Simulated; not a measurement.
# Tl4Zn2Cl8, PBE: a self-consistent calculation at fixed positions

Program: an electronic-structure code (development build), plane waves with its own PAW datasets. The cell is a known structure type with other elements put in, then strained and with its atoms displaced. It was generated, and needn't be a real material.

## Input

Lengths are in Å, energies in eV and positions fractional. Keys for the starting density, mixing and convergence are left out.

```yaml
crystal:
  lattice:
    - [6.64081, 0.090613, -0.074659]
    - [0.09428, 7.05006, -0.006201]
    - [2.402406, 0.027065, 7.826043]
  atoms:
    - { symbol: Tl, position: [0.246737, 0.49726, 0.435477] }
    - { symbol: Tl, position: [0.757912, 0.032625, 0.589727] }
    - { symbol: Zn, position: [0.74811, 0.476638, 0.790321] }
    - { symbol: Zn, position: [0.19967, 0.966751, 0.221032] }
    - { symbol: Cl, position: [0.988355, 0.230708, 0.274417] }
    - { symbol: Cl, position: [0.00033, 0.735996, 0.758744] }
    - { symbol: Cl, position: [0.036039, 0.248542, 0.728826] }
    - { symbol: Cl, position: [0.987601, 0.717879, 0.281902] }
    - { symbol: Tl, position: [0.216316, 0.505991, 0.914883] }
    - { symbol: Tl, position: [0.785117, 0.006274, 0.048421] }
    - { symbol: Cl, position: [0.558862, 0.452775, 0.617893] }
    - { symbol: Cl, position: [0.407454, 0.945186, 0.370597] }
    - { symbol: Cl, position: [0.602716, 0.456657, 0.055965] }
    - { symbol: Cl, position: [0.431149, 0.92917, 0.897808] }
kpoints:
  mp_grid: { grid: [3, 3, 3], shift: [0.5, 0.5, 0.5] }
magnetization:
  spin_polarized: false
scf:
  occupations: { method: fermi_dirac }
  lower_state_search: "off"
hamiltonian:
  pseudopotentials: { kind: paw }
  xc: pbe
basis:
  ecutwfc: 420
```

## Result

- Free energy: -61063.9132 eV per cell, -4361.7081 eV per atom (its zero depends on the PAW datasets)
- Energy extrapolated to zero smearing: -61063.9132 eV per cell
- Valence electrons: 132
- k-points at the start of the run: 14
- Spin: not polarised

Electrons near each atom are the smooth valence density's integral over a sphere (radii in Å: Tl 1.40, Zn 1.40, Cl 1.28). The spheres may overlap, only waves up to 11 Å⁻¹ are summed, and the values aren't ionic charges.

| Atom | Electrons |
|---|---|
| Tl 1 | 11.19 |
| Tl 2 | 11.19 |
| Zn 3 | 11.58 |
| Zn 4 | 11.56 |
| Cl 5 | 6.24 |
| Cl 6 | 6.24 |
| Cl 7 | 6.24 |
| Cl 8 | 6.25 |
| Tl 9 | 11.23 |
| Tl 10 | 11.16 |
| Cl 11 | 6.30 |
| Cl 12 | 6.30 |
| Cl 13 | 6.28 |
| Cl 14 | 6.17 |

Long-wave Fourier components of the smooth valence density, as its integral over the cell times exp(-iG·r), in electrons:

| h k l | d, Å | Re | Im |
|---|---|---|---|
| 0 0 1 | 7.853 | 4.74 | 5.28 |
| 0 1 0 | 7.048 | -1.78 | -0.62 |
| 1 0 0 | 6.369 | 11.6 | -0.05 |
| 1 0 1 | 5.816 | -20.2 | 0.14 |
| 0 1 -1 | 5.249 | -4.23 | 24.4 |
| 0 1 1 | 5.242 | 5.13 | -18.2 |
| 1 1 0 | 4.788 | 11.1 | 8.85 |
| 1 -1 0 | 4.665 | -5.17 | 9.48 |
| 1 1 1 | 4.537 | -2.50 | -7.36 |
| 1 -1 1 | 4.436 | -3.34 | -6.80 |
| 1 0 -1 | 4.378 | 19.2 | 8.12 |
| 0 0 2 | 3.926 | -8.90 | 6.44 |
| 1 0 2 | 3.866 | 4.10 | 3.39 |
| 1 1 -1 | 3.751 | 3.87 | -1.94 |

This state isn't known to be the ground state.
